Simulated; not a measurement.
# O7Zn2V2, PBEsol: a self-consistent calculation at fixed positions

Program: an electronic-structure code (development build), plane waves with its own PAW datasets. The cell is strained, with displaced atoms. It was generated, and needn't be a real material.

## Input

Lengths are in Å, energies in eV and positions fractional. Keys for the starting density, mixing and convergence are left out.

```yaml
crystal:
  lattice:
    - [3.43548399, 4.15230619, -0.00499748]
    - [3.41912608, -4.13886926, 0.01185149]
    - [1.55542969, 0.01259914, -4.69004464]
  atoms:
    - { symbol: O, position: [0.39677971, 0.40280117, 0.78782876] }
    - { symbol: O, position: [0.56512138, 0.58921974, 0.23885425] }
    - { symbol: O, position: [0.36044427, 0.05756803, 0.28595306] }
    - { symbol: O, position: [0.94186385, 0.62291912, 0.70406084] }
    - { symbol: O, position: [0.63384594, 0.92748895, 0.70132545] }
    - { symbol: O, position: [0.05173815, 0.35555374, 0.28720314] }
    - { symbol: Zn, position: [0.30667422, 0.68266588, 0.52751568] }
    - { symbol: Zn, position: [0.67644591, 0.31500516, 0.49309311] }
    - { symbol: V, position: [0.22517864, 0.21997848, 0.08321708] }
    - { symbol: V, position: [0.7888293, 0.76872687, 0.90974477] }
    - { symbol: O, position: [0.99251506, 0.0201552, 0.98280618] }
kpoints:
  mp_grid: { grid: [4, 4, 4], shift: [0.0, 0.0, 0.0] }
magnetization:
  spin_polarized: false
scf:
  occupations: { method: tetrahedron }
  lower_state_search: "off"
hamiltonian:
  pseudopotentials: { kind: paw }
  xc: pbesol
basis:
  ecutwfc: 420
```

## Result

- Free energy: -16261.2910 eV per cell, -1478.2992 eV per atom (its zero depends on the PAW datasets)
- Valence electrons: 92
- k-points at the start of the run: 36
- Spin: not polarised

Electrons near each atom are the smooth valence density's integral over a sphere (radii in Å: O 0.95, Zn 1.40, V 1.40). The spheres may overlap, only waves up to 11 Å⁻¹ are summed, and the values aren't ionic charges.

| Atom | Electrons |
|---|---|
| O 1 | 5.91 |
| O 2 | 5.72 |
| O 3 | 5.84 |
| O 4 | 5.83 |
| O 5 | 5.72 |
| O 6 | 5.80 |
| Zn 7 | 11.66 |
| Zn 8 | 11.41 |
| V 9 | 16.36 |
| V 10 | 15.21 |
| O 11 | 5.83 |

Long-wave Fourier components of the smooth valence density, as the integral over the cell of the density times exp(-iG·r), in electrons:

| h k l | d, Å | Re | Im |
|---|---|---|---|
| 1 0 0 | 5.125 | -4.68 | -1.43 |
| 0 1 0 | 5.113 | -5.94 | -0.93 |
| 0 0 1 | 4.692 | -0.79 | 1.84 |
| 1 -1 0 | 4.146 | 15.0 | 0.09 |
| 1 0 1 | 3.993 | 0.07 | 0.34 |
| 0 1 1 | 3.974 | -4.18 | -2.20 |
| 1 1 0 | 3.254 | -6.78 | 0.11 |
| 1 1 1 | 3.182 | -40.7 | -0.87 |
| 1 -1 1 | 3.113 | 32.4 | 0.02 |
| 0 1 -1 | 3.100 | 27.0 | -0.66 |
| 1 -1 -1 | 3.100 | 33.7 | 0.41 |
| 1 0 -1 | 3.097 | 24.2 | -1.83 |
| 2 0 0 | 2.563 | -11.1 | 1.55 |
| 0 2 0 | 2.557 | -12.7 | -1.56 |

This state isn't known to be the ground state.
